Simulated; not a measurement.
# S4In3TaAl, a composed functional: a self-consistent calculation at fixed positions

Program: an electronic-structure code (development build), plane waves with its own PAW datasets. The cell is a crystal's, with a point defect. It was generated, and needn't be a real material.

## Input

Lengths are in Å, energies in eV and positions fractional. Keys for the starting density, mixing and convergence are left out.

```yaml
crystal:
  lattice:
    - [-3.519073, 3.613751, 3.793279]
    - [3.555283, -3.665335, 3.881072]
    - [3.840078, 3.98634, -3.844863]
  atoms:
    - { symbol: S, position: [0.353492, 0.35851, 0.340962] }
    - { symbol: S, position: [0.652352, 0.997882, 0.003003] }
    - { symbol: S, position: [0.003914, 0.992536, 0.653309] }
    - { symbol: S, position: [0.007393, 0.607018, 0.972608] }
    - { symbol: In, position: [0.029493, 0.528621, 0.526698] }
    - { symbol: In, position: [0.519527, 0.02981, 0.532774] }
    - { symbol: In, position: [0.45971, 0.449259, 0.961544] }
    - { symbol: Ta, position: [0.997576, 0.990387, 0.973549] }
    - { symbol: Al, position: [0.67878, 0.653263, 0.427802] }
kpoints:
  mp_grid: { grid: [4, 4, 3], shift: [0.5, 0.0, 0.0] }
magnetization:
  spin_polarized: false
scf:
  occupations: { method: methfessel_paxton, width: 0.0755 }
  lower_state_search: "off"
hamiltonian:
  pseudopotentials: { kind: paw }
  xc: { exchange: { rpbe: 0.55, pbe: 0.45 }, correlation: vwn5 }
basis:
  ecutwfc: 420
```

## Result

- Free energy: -31238.5783 eV per cell, -3470.9531 eV per atom (its zero depends on the PAW datasets)
- Energy extrapolated to zero smearing: -31238.5776 eV per cell
- Valence electrons: 79
- k-points at the start of the run: 24
- Spin: not polarised

Electrons near each atom are the smooth valence density's integral over a sphere (radii in Å: S 1.32, In 1.40, Ta 1.40, Al 1.40). The spheres may overlap, only waves up to 11 Å⁻¹ are summed, and the values aren't ionic charges.

| Atom | Electrons |
|---|---|
| S 1 | 5.55 |
| S 2 | 5.41 |
| S 3 | 5.78 |
| S 4 | 5.29 |
| In 5 | 11.44 |
| In 6 | 11.35 |
| In 7 | 11.41 |
| Ta 8 | 11.46 |
| Al 9 | 2.86 |

Long-wave Fourier components of the smooth valence density, as its integral over the cell times exp(-iG·r), in electrons:

| h k l | d, Å | Re | Im |
|---|---|---|---|
| 0 0 1 | 5.527 | 2.06 | 8.03 |
| 0 1 -1 | 5.431 | 3.53 | -4.82 |
| 1 0 0 | 5.354 | 2.75 | -1.68 |
| 0 1 0 | 5.345 | 1.60 | -1.68 |
| 1 0 -1 | 5.290 | 3.02 | -3.67 |
| 1 -1 0 | 5.073 | 3.98 | -1.12 |
| 1 1 -1 | 3.837 | 26.6 | 0.26 |
| 1 -1 1 | 3.789 | 25.4 | -0.04 |
| 1 -1 -1 | 3.688 | 23.1 | 1.48 |
| 0 1 -2 | 3.190 | -2.02 | 8.60 |
| 1 0 1 | 3.170 | -0.83 | 5.42 |
| 1 1 -2 | 3.155 | -3.32 | 5.33 |
| 1 1 0 | 3.148 | -3.44 | 16.7 |
| 0 1 1 | 3.138 | -1.49 | 3.96 |

This state isn't known to be the ground state.
